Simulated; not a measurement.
# O8N8Nb8, a composed functional: a self-consistent calculation at fixed positions

Program: an electronic-structure code (development build), plane waves with its own PAW datasets. The cell is a slab in vacuum. It was generated, and needn't be a real material.

## Input

Lengths are in Å, energies in eV and positions fractional. Keys for the starting density, mixing and convergence are left out.

```yaml
crystal:
  lattice:
    - [5.088142, 0.0, 0.0]
    - [-0.243348, -5.220747, 0.0]
    - [0.0, 0.0, 22.037995]
  atoms:
    - { symbol: O, position: [0.957288, 0.718816, 0.135407] }
    - { symbol: O, position: [0.76422, 0.744527, 0.363339] }
    - { symbol: O, position: [0.847494, 0.196169, 0.087211] }
    - { symbol: O, position: [0.684157, 0.231447, 0.315646] }
    - { symbol: O, position: [0.796897, 0.373951, 0.207724] }
    - { symbol: O, position: [0.592096, 0.381716, 0.427315] }
    - { symbol: O, position: [0.044581, 0.854623, 0.023446] }
    - { symbol: O, position: [0.846351, 0.8701, 0.241393] }
    - { symbol: "N", position: [0.328961, 0.292317, 0.166529] }
    - { symbol: "N", position: [0.133197, 0.290405, 0.385998] }
    - { symbol: "N", position: [0.492926, 0.737288, 0.06071] }
    - { symbol: "N", position: [0.289363, 0.787313, 0.289426] }
    - { symbol: "N", position: [0.425115, 0.770014, 0.170022] }
    - { symbol: "N", position: [0.230364, 0.835974, 0.406285] }
    - { symbol: "N", position: [0.414493, 0.260961, 0.053844] }
    - { symbol: "N", position: [0.178202, 0.322988, 0.277937] }
    - { symbol: Nb, position: [0.189155, 0.979312, 0.106452] }
    - { symbol: Nb, position: [0.050384, 0.99573, 0.327263] }
    - { symbol: Nb, position: [0.601639, 0.460689, 0.116703] }
    - { symbol: Nb, position: [0.42811, 0.512715, 0.344996] }
    - { symbol: Nb, position: [0.705788, 0.074706, 0.006128] }
    - { symbol: Nb, position: [0.534454, 0.101142, 0.229883] }
    - { symbol: Nb, position: [0.10923, 0.560482, 0.213082] }
    - { symbol: Nb, position: [0.944789, 0.621329, 0.428765] }
kpoints:
  mp_grid: { grid: [4, 4, 1], shift: [0.0, 0.0, 0.0] }
magnetization:
  spin_polarized: false
scf:
  occupations: { method: gaussian, width: 0.1564 }
  lower_state_search: "off"
hamiltonian:
  pseudopotentials: { kind: paw }
  xc:
    exchange: { pbe: { weight: 1.0, kappa: 1.237, mu: 0.236 } }
    correlation: lda
basis:
  ecutwfc: 420
```

## Result

- Free energy: -44686.0078 eV per cell, -1861.9170 eV per atom (its zero depends on the PAW datasets)
- Energy extrapolated to zero smearing: -44685.9824 eV per cell
- Valence electrons: 192
- k-points at the start of the run: 10
- Spin: not polarised

Electrons near each atom are the smooth valence density's integral over a sphere (radii in Å: O 0.95, N 1.02, Nb 1.40). The spheres may overlap, only waves up to 11 Å⁻¹ are summed, and the values aren't ionic charges.

| Atom | Electrons |
|---|---|
| O 1 | 5.87 |
| O 2 | 5.89 |
| O 3 | 5.81 |
| O 4 | 5.72 |
| O 5 | 5.93 |
| O 6 | 5.61 |
| O 7 | 5.61 |
| O 8 | 5.74 |
| N 9 | 5.24 |
| N 10 | 4.88 |
| N 11 | 4.75 |
| N 12 | 5.20 |
| N 13 | 4.99 |
| N 14 | 4.95 |
| N 15 | 4.99 |
| N 16 | 5.10 |
| Nb 17 | 11.73 |
| Nb 18 | 11.91 |
| Nb 19 | 12.02 |
| Nb 20 | 11.62 |
| Nb 21 | 11.25 |
| Nb 22 | 11.58 |
| Nb 23 | 12.14 |
| Nb 24 | 11.93 |

Long-wave Fourier components of the smooth valence density, as its integral over the cell times exp(-iG·r), in electrons:

| h k l | d, Å | Re | Im |
|---|---|---|---|
| 0 0 1 | 22.038 | 21.5 | -130 |
| 0 0 2 | 11.019 | -18.8 | -5.54 |
| 0 0 3 | 7.346 | 16.5 | -31.7 |
| 0 0 4 | 5.510 | -14.9 | -6.82 |
| 0 1 0 | 5.221 | 0.04 | 0.95 |
| 1 0 0 | 5.083 | 2.68 | 0.78 |
| 0 1 1 | 5.080 | 20.6 | -1.93 |
| 0 1 -1 | 5.080 | 20.2 | -12.6 |
| 1 0 1 | 4.953 | -15.3 | 3.53 |
| 1 0 -1 | 4.953 | -3.25 | 7.28 |
| 0 1 2 | 4.718 | 1.38 | -3.07 |
| 0 1 -2 | 4.718 | 11.2 | 9.18 |
| 1 0 2 | 4.615 | 0.19 | 20.1 |
| 1 0 -2 | 4.615 | -0.34 | 2.86 |

This state isn't known to be the ground state.
